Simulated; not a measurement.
# Se4K2Nb2, PBE: a self-consistent calculation at fixed positions

Program: an electronic-structure code (development build), plane waves with its own PAW datasets. The cell is a known structure type with other elements put in, then strained and with its atoms displaced. It was generated, and needn't be a real material.

## Input

Lengths are in Å, energies in eV and positions fractional. Keys for the starting density, mixing and convergence are left out.

```yaml
crystal:
  lattice:
    - [1.772269, 3.073251, -0.003585]
    - [-1.74644, 3.058338, 0.004493]
    - [-0.039171, 0.002542, 17.092671]
  atoms:
    - { symbol: Se, position: [0.301291, 0.288466, 0.153866] }
    - { symbol: Se, position: [0.702496, 0.585209, 0.664305] }
    - { symbol: Se, position: [0.243101, 0.379958, 0.34564] }
    - { symbol: Se, position: [0.607623, 0.716946, 0.845077] }
    - { symbol: K, position: [0.909955, 0.02226, 0.989585] }
    - { symbol: K, position: [0.930119, 0.048307, 0.493269] }
    - { symbol: Nb, position: [0.895745, 0.044727, 0.266924] }
    - { symbol: Nb, position: [0.982091, 0.030797, 0.749395] }
kpoints:
  mp_grid: { grid: [6, 6, 1], shift: [0.5, 0.0, 0.5] }
magnetization:
  spin_polarized: false
scf:
  occupations: { method: fermi_dirac }
  lower_state_search: "off"
hamiltonian:
  pseudopotentials: { kind: paw }
  xc: pbe
basis:
  ecutwfc: 420
```

## Result

- Free energy: -34061.9373 eV per cell, -4257.7422 eV per atom (its zero depends on the PAW datasets)
- Energy extrapolated to zero smearing: -34061.9257 eV per cell
- Valence electrons: 108
- k-points at the start of the run: 18
- Spin: not polarised

Electrons near each atom are the smooth valence density's integral over a sphere (radii in Å: Se 1.40, K 1.40, Nb 1.40). The spheres may overlap, only waves up to 11 Å⁻¹ are summed, and the values aren't ionic charges.

| Atom | Electrons |
|---|---|
| Se 1 | 15.01 |
| Se 2 | 15.45 |
| Se 3 | 15.50 |
| Se 4 | 15.26 |
| K 5 | 7.88 |
| K 6 | 7.89 |
| Nb 7 | 11.48 |
| Nb 8 | 11.64 |

Long-wave Fourier components of the smooth valence density, as its integral over the cell times exp(-iG·r), in electrons:

| h k l | d, Å | Re | Im |
|---|---|---|---|
| 0 0 1 | 17.093 | -0.58 | 0.86 |
| 0 0 2 | 8.546 | -31.0 | 4.86 |
| 0 0 3 | 5.697 | 3.67 | -2.97 |
| 0 0 4 | 4.273 | -6.47 | 0.99 |
| 0 0 5 | 3.418 | -7.76 | 2.81 |
| 1 1 0 | 3.066 | -1.65 | -2.21 |
| 1 0 0 | 3.063 | 6.53 | 5.95 |
| 0 1 0 | 3.041 | 0.92 | -7.30 |
| 1 1 1 | 3.018 | 27.9 | 8.45 |
| 1 1 -1 | 3.017 | -34.7 | -8.30 |
| 1 0 -1 | 3.017 | 22.6 | 4.76 |
| 1 0 1 | 3.013 | -35.3 | -6.93 |
| 0 1 1 | 2.996 | -22.9 | 1.51 |
| 0 1 -1 | 2.992 | 35.0 | 3.32 |

This state isn't known to be the ground state.
